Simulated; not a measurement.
# Re2, LDA: a self-consistent calculation at fixed positions

Program: an electronic-structure code (development build), plane waves with its own PAW datasets. The cell is a known structure type with other elements put in, then strained and with its atoms displaced. It was generated, and needn't be a real material.

## Input

Lengths are in Å, energies in eV and positions fractional. Keys for the starting density, mixing and convergence are left out.

```yaml
crystal:
  lattice:
    - [-3.426055, -0.050303, 2.742937]
    - [1.690623, -1.688792, 1.374798]
    - [1.732299, 1.721843, 1.364341]
  atoms:
    - { symbol: Re, position: [0.997174, 0.938365, 0.048499] }
    - { symbol: Re, position: [0.519558, 0.546563, 0.423436] }
kpoints:
  mp_grid: { grid: [4, 7, 7], shift: [0.5, 0.5, 0.0] }
magnetization:
  spin_polarized: false
scf:
  occupations: { method: methfessel_paxton, width: 0.0267 }
  lower_state_search: "off"
hamiltonian:
  pseudopotentials: { kind: paw }
  xc: lda
basis:
  ecutwfc: 420
```

## Result

- Free energy: -21214.0817 eV per cell, -10607.0409 eV per atom (its zero depends on the PAW datasets)
- Energy extrapolated to zero smearing: -21214.0818 eV per cell
- Valence electrons: 30
- k-points at the start of the run: 98
- Spin: not polarised

Electrons near each atom are the smooth valence density's integral over a sphere (radii in Å: Re 1.40). The spheres may overlap, only waves up to 11 Å⁻¹ are summed, and the values aren't ionic charges.

| Atom | Electrons |
|---|---|
| Re 1 | 13.86 |
| Re 2 | 13.86 |

Long-wave Fourier components of the smooth valence density, as its integral over the cell times exp(-iG·r), in electrons:

| h k l | d, Å | Re | Im |
|---|---|---|---|
| 1 0 0 | 4.282 | 0.08 | 1.55 |
| 0 0 1 | 2.680 | 0.49 | -5.57 |
| 0 1 0 | 2.653 | -0.23 | 4.83 |
| 1 0 -1 | 2.446 | 11.3 | -1.59 |
| 1 -1 0 | 2.387 | 11.7 | -1.18 |
| 1 1 0 | 2.143 | 9.32 | -0.05 |
| 2 0 0 | 2.141 | 9.95 | -1.05 |
| 0 1 1 | 2.139 | 10.1 | 1.38 |
| 1 0 1 | 2.130 | 9.57 | 0.34 |
| 1 -1 -1 | 2.106 | 0.23 | 1.23 |
| 2 0 -1 | 1.813 | 0.71 | 3.61 |
| 2 -1 0 | 1.773 | -0.19 | -1.25 |
| 1 1 1 | 1.765 | -0.01 | 0.14 |
| 2 -1 -1 | 1.712 | 6.15 | -1.51 |

This state isn't known to be the ground state.
